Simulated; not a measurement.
# Pb4Ir4GaAu, a composed functional: a self-consistent calculation at fixed positions

Program: an electronic-structure code (development build), plane waves with its own PAW datasets. The cell is a stack of two films. It was generated, and needn't be a real material.

## Input

Lengths are in Å, energies in eV and positions fractional. Keys for the starting density, mixing and convergence are left out.

```yaml
crystal:
  lattice:
    - [3.961578, -0.084256, -0.040917]
    - [0.118294, -5.394948, -0.015167]
    - [-0.102484, 0.027058, 10.036594]
  atoms:
    - { symbol: Pb, position: [0.598352, 0.083581, 0.158948] }
    - { symbol: Pb, position: [0.085283, 0.11257, 0.527803] }
    - { symbol: Pb, position: [0.105296, 0.636306, 0.061625] }
    - { symbol: Pb, position: [0.560704, 0.576569, 0.401758] }
    - { symbol: Ir, position: [0.138126, 0.850596, 0.275871] }
    - { symbol: Ir, position: [0.515929, 0.839988, 0.637458] }
    - { symbol: Ir, position: [0.10504, 0.365993, 0.291544] }
    - { symbol: Ir, position: [0.561843, 0.349894, 0.631418] }
    - { symbol: Ga, position: [0.248714, 0.226188, 0.835912] }
    - { symbol: Au, position: [0.647472, 0.509051, 0.839194] }
kpoints:
  mp_grid: { grid: [5, 4, 2], shift: [0.5, 0.5, 0.5] }
magnetization:
  spin_polarized: false
scf:
  occupations: { method: fermi_dirac, width: 0.0792 }
  lower_state_search: "off"
hamiltonian:
  pseudopotentials: { kind: paw }
  xc: { exchange: { pbe: 0.39, rpbe: 0.61 }, correlation: pbesol }
basis:
  ecutwfc: 420
```

## Result

- Free energy: -112520.8000 eV per cell, -11252.0800 eV per atom (its zero depends on the PAW datasets)
- Energy extrapolated to zero smearing: -112520.7389 eV per cell
- Valence electrons: 156
- k-points at the start of the run: 20
- Spin: not polarised

Electrons near each atom are the smooth valence density's integral over a sphere (radii in Å: Pb 1.40, Ir 1.40, Ga 1.40, Au 1.40). The spheres may overlap, only waves up to 11 Å⁻¹ are summed, and the values aren't ionic charges.

| Atom | Electrons |
|---|---|
| Pb 1 | 12.24 |
| Pb 2 | 12.46 |
| Pb 3 | 12.22 |
| Pb 4 | 12.54 |
| Ir 5 | 16.43 |
| Ir 6 | 16.02 |
| Ir 7 | 16.35 |
| Ir 8 | 16.49 |
| Ga 9 | 12.18 |
| Au 10 | 18.25 |

Long-wave Fourier components of the smooth valence density, as its integral over the cell times exp(-iG·r), in electrons:

| h k l | d, Å | Re | Im |
|---|---|---|---|
| 0 0 1 | 10.035 | -16.6 | -2.58 |
| 0 1 0 | 5.391 | -15.3 | -8.16 |
| 0 0 2 | 5.018 | -23.7 | -3.15 |
| 0 1 -1 | 4.759 | -18.9 | 12.4 |
| 0 1 1 | 4.740 | 4.11 | -6.44 |
| 1 0 0 | 3.958 | -15.3 | -11.8 |
| 1 0 -1 | 3.708 | 24.8 | 30.7 |
| 0 1 -2 | 3.682 | -3.09 | 29.6 |
| 0 1 2 | 3.664 | 5.75 | -20.1 |
| 1 0 1 | 3.657 | -6.83 | -30.9 |
| 0 0 3 | 3.345 | -1.10 | 19.6 |
| 1 1 0 | 3.258 | 4.40 | -14.2 |
| 1 0 -2 | 3.139 | -3.81 | -7.12 |
| 1 -1 0 | 3.127 | 11.5 | -9.79 |

This state isn't known to be the ground state.
